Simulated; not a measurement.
# As2S2Se2, r2SCAN: a self-consistent calculation at fixed positions

Program: an electronic-structure code (development build), plane waves with its own PAW datasets. The cell is a known structure type with other elements put in, at an estimated volume. It was generated, and needn't be a real material.

## Input

Lengths are in Å, energies in eV and positions fractional. Keys for the starting density, mixing and convergence are left out.

```yaml
crystal:
  lattice:
    - [4.002221, 0.0, 0.0]
    - [0.0, 4.002221, 0.0]
    - [0.0, 0.0, 7.249242]
  atoms:
    - { symbol: As, position: [0.75, 0.25, 0.0] }
    - { symbol: As, position: [0.25, 0.75, 0.0] }
    - { symbol: S, position: [0.25, 0.25, 0.6448] }
    - { symbol: S, position: [0.75, 0.75, 0.3552] }
    - { symbol: Se, position: [0.25, 0.25, 0.22861] }
    - { symbol: Se, position: [0.75, 0.75, 0.77139] }
kpoints:
  mp_grid: { grid: [5, 5, 3], shift: [0.0, 0.0, 0.0] }
magnetization:
  spin_polarized: false
scf:
  occupations: { method: fermi_dirac }
  lower_state_search: "off"
hamiltonian:
  pseudopotentials: { kind: paw }
  xc: r2scan
basis:
  ecutwfc: 500
```

## Result

- Free energy: -22491.3841 eV per cell, -3748.5640 eV per atom (its zero depends on the PAW datasets)
- Energy extrapolated to zero smearing: -22491.3106 eV per cell
- Valence electrons: 74
- k-points at the start of the run: 12
- Spin: not polarised

Electrons near each atom are the smooth valence density's integral over a sphere (radii in Å: As 1.40, S 1.32, Se 1.40). The spheres may overlap, only waves up to 11 Å⁻¹ are summed, and the values aren't ionic charges.

| Atom | Electrons |
|---|---|
| As 1 | 14.07 |
| As 2 | 14.07 |
| S 3 | 5.03 |
| S 4 | 5.03 |
| Se 5 | 14.89 |
| Se 6 | 14.89 |

Long-wave Fourier components of the smooth valence density, as its integral over the cell times exp(-iG·r), in electrons:

| h k l | d, Å | Re | Im |
|---|---|---|---|
| 0 0 1 | 7.249 | 25.0 | 0.00 |
| 0 0 2 | 3.625 | -2.50 | 0.00 |
| 0 1 1 | 3.504 | -18.1 | 0.00 |
| 0 1 -1 | 3.504 | 18.1 | 0.00 |
| 1 0 1 | 3.504 | -18.1 | 0.00 |
| 1 0 -1 | 3.504 | 18.1 | 0.00 |
| 1 1 0 | 2.830 | -6.13 | 0.00 |
| 1 -1 0 | 2.830 | 6.13 | 0.00 |
| 0 1 2 | 2.687 | -9.45 | 0.00 |
| 0 1 -2 | 2.687 | 9.45 | 0.00 |
| 1 0 2 | 2.687 | -9.45 | 0.00 |
| 1 0 -2 | 2.687 | 9.45 | 0.00 |
| 1 1 1 | 2.636 | 17.9 | 0.00 |
| 1 1 -1 | 2.636 | 17.9 | 0.00 |

This state isn't known to be the ground state.
